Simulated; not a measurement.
# N3CO2, a composed functional: a self-consistent calculation at fixed positions

Program: an electronic-structure code (development build), plane waves with its own PAW datasets. The system is an isolated atom, molecule or cluster in a periodic box.

## Input

Lengths are in Å, energies in eV and positions fractional. Keys for the starting density, mixing and convergence are left out.

```yaml
crystal:
  lattice:
    - [11.828733, 0.0, 0.0]
    - [0.0, 11.113245, 0.0]
    - [0.0, 0.0, 10.717488]
  atoms:
    - { symbol: "N", position: [0.453934677, 0.423201586, 0.426873668] }
    - { symbol: C, position: [0.557721954, 0.414441956, 0.446622214], spin: 1.0 }
    - { symbol: O, position: [0.6121802, 0.475611183, 0.548832013] }
    - { symbol: O, position: [0.3878198, 0.490910213, 0.507784776] }
    - { symbol: "N", position: [0.445498749, 0.582477186, 0.545114806] }
    - { symbol: "N", position: [0.552537621, 0.585558044, 0.573126332] }
kpoints:
  mp_grid: { grid: [1, 1, 1], shift: [0.0, 0.0, 0.0] }
magnetization:
  spin_polarized: true
scf:
  occupations: { method: fermi_dirac, width: 0.0216 }
hamiltonian:
  pseudopotentials: { kind: paw }
  xc: { exchange: { b88: 0.45, pbe: 0.55 }, correlation: pbe }
basis:
  ecutwfc: 420
```

## Result

- Free energy: -2529.9444 eV per cell, -421.6574 eV per atom (its zero depends on the PAW datasets)
- Energy extrapolated to zero smearing: -2529.9444 eV per cell
- Valence electrons: 31
- k-points at the start of the run: 1
- Spin: collinear
- Total spin moment of the cell: about 1.0 μB

Electrons near each atom are the smooth valence density's integral over a sphere (radii in Å: N 1.02, C 1.06, O 0.95). The spheres may overlap, only waves up to 11 Å⁻¹ are summed, and the values aren't ionic charges. The spin moments are the program's own, from other spheres that don't overlap.

| Atom | Electrons | Spin moment, μB |
|---|---|---|
| N 1 | 5.54 | 0.01 |
| C 2 | 4.59 | 0.18 |
| O 3 | 5.81 | 0.08 |
| O 4 | 6.05 | 0.09 |
| N 5 | 5.70 | 0.06 |
| N 6 | 5.32 | 0.00 |

Long-wave Fourier components of the smooth valence density, as its integral over the cell times exp(-iG·r), in electrons:

| h k l | d, Å | Re | Im |
|---|---|---|---|
| 1 0 0 | 11.829 | -26.3 | -0.08 |
| 0 1 0 | 11.113 | -27.4 | -0.54 |
| 0 0 1 | 10.717 | -28.2 | 2.12 |
| 1 1 0 | 8.099 | 23.4 | 0.45 |
| 1 -1 0 | 8.099 | 22.7 | -0.12 |
| 1 0 1 | 7.942 | 22.4 | -1.29 |
| 1 0 -1 | 7.942 | 25.2 | 1.85 |
| 0 1 1 | 7.715 | 21.9 | -1.53 |
| 0 1 -1 | 7.715 | 28.1 | 2.46 |
| 1 1 1 | 6.462 | -17.2 | 1.01 |
| 1 1 -1 | 6.462 | -25.5 | -2.16 |
| 1 -1 1 | 6.462 | -22.1 | 1.24 |
| 1 -1 -1 | 6.462 | -19.0 | -1.46 |
| 2 0 0 | 5.914 | 14.8 | 0.29 |

This state isn't known to be the ground state.
